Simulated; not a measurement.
# Tl2, PBE: a self-consistent calculation at fixed positions

Program: an electronic-structure code (development build), plane waves with its own PAW datasets. The cell is a known structure type with other elements put in, at an estimated volume. It was generated, and needn't be a real material.

## Input

Lengths are in Å, energies in eV and positions fractional. Keys for the starting density, mixing and convergence are left out.

```yaml
crystal:
  lattice:
    - [3.176268, 0.0, 0.0]
    - [1.588129, 2.750732, 0.0]
    - [0.0, 0.0, 5.98991]
  atoms:
    - { symbol: Tl, position: [0.66666, 0.66667, 0.25] }
    - { symbol: Tl, position: [0.33333, 0.33333, 0.75] }
kpoints:
  mp_grid: { grid: [6, 6, 3], shift: [0.0, 0.0, 0.5] }
magnetization:
  spin_polarized: false
scf:
  occupations: { method: gaussian, width: 0.0166 }
  lower_state_search: "off"
hamiltonian:
  pseudopotentials: { kind: paw }
  xc: pbe
basis:
  ecutwfc: 420
```

## Result

- Free energy: -22888.0466 eV per cell, -11444.0233 eV per atom (its zero depends on the PAW datasets)
- Energy extrapolated to zero smearing: -22888.0461 eV per cell
- Valence electrons: 26
- k-points at the start of the run: 14
- Spin: not polarised

Electrons near each atom are the smooth valence density's integral over a sphere (radii in Å: Tl 1.40). The spheres may overlap, only waves up to 11 Å⁻¹ are summed, and the values aren't ionic charges.

| Atom | Electrons |
|---|---|
| Tl 1 | 11.31 |
| Tl 2 | 11.31 |

Long-wave Fourier components of the smooth valence density, as its integral over the cell times exp(-iG·r), in electrons:

| h k l | d, Å | Re | Im |
|---|---|---|---|
| 0 0 2 | 2.995 | -13.8 | 0.00 |
| 0 1 0 | 2.751 | -6.23 | 0.00 |
| 1 0 0 | 2.751 | -6.23 | 0.00 |
| 1 1 0 | 2.751 | -6.23 | 0.00 |
| 0 1 1 | 2.500 | 9.51 | 0.00 |
| 0 1 -1 | 2.500 | -9.51 | 0.00 |
| 1 0 1 | 2.500 | 9.51 | 0.00 |
| 1 0 -1 | 2.500 | -9.51 | 0.00 |
| 1 1 1 | 2.500 | -9.51 | 0.00 |
| 1 1 -1 | 2.500 | 9.51 | 0.00 |
| 0 1 2 | 2.026 | 3.90 | 0.00 |
| 0 1 -2 | 2.026 | 3.90 | 0.00 |
| 1 0 2 | 2.026 | 3.90 | 0.00 |
| 1 0 -2 | 2.026 | 3.90 | 0.00 |

This state isn't known to be the ground state.
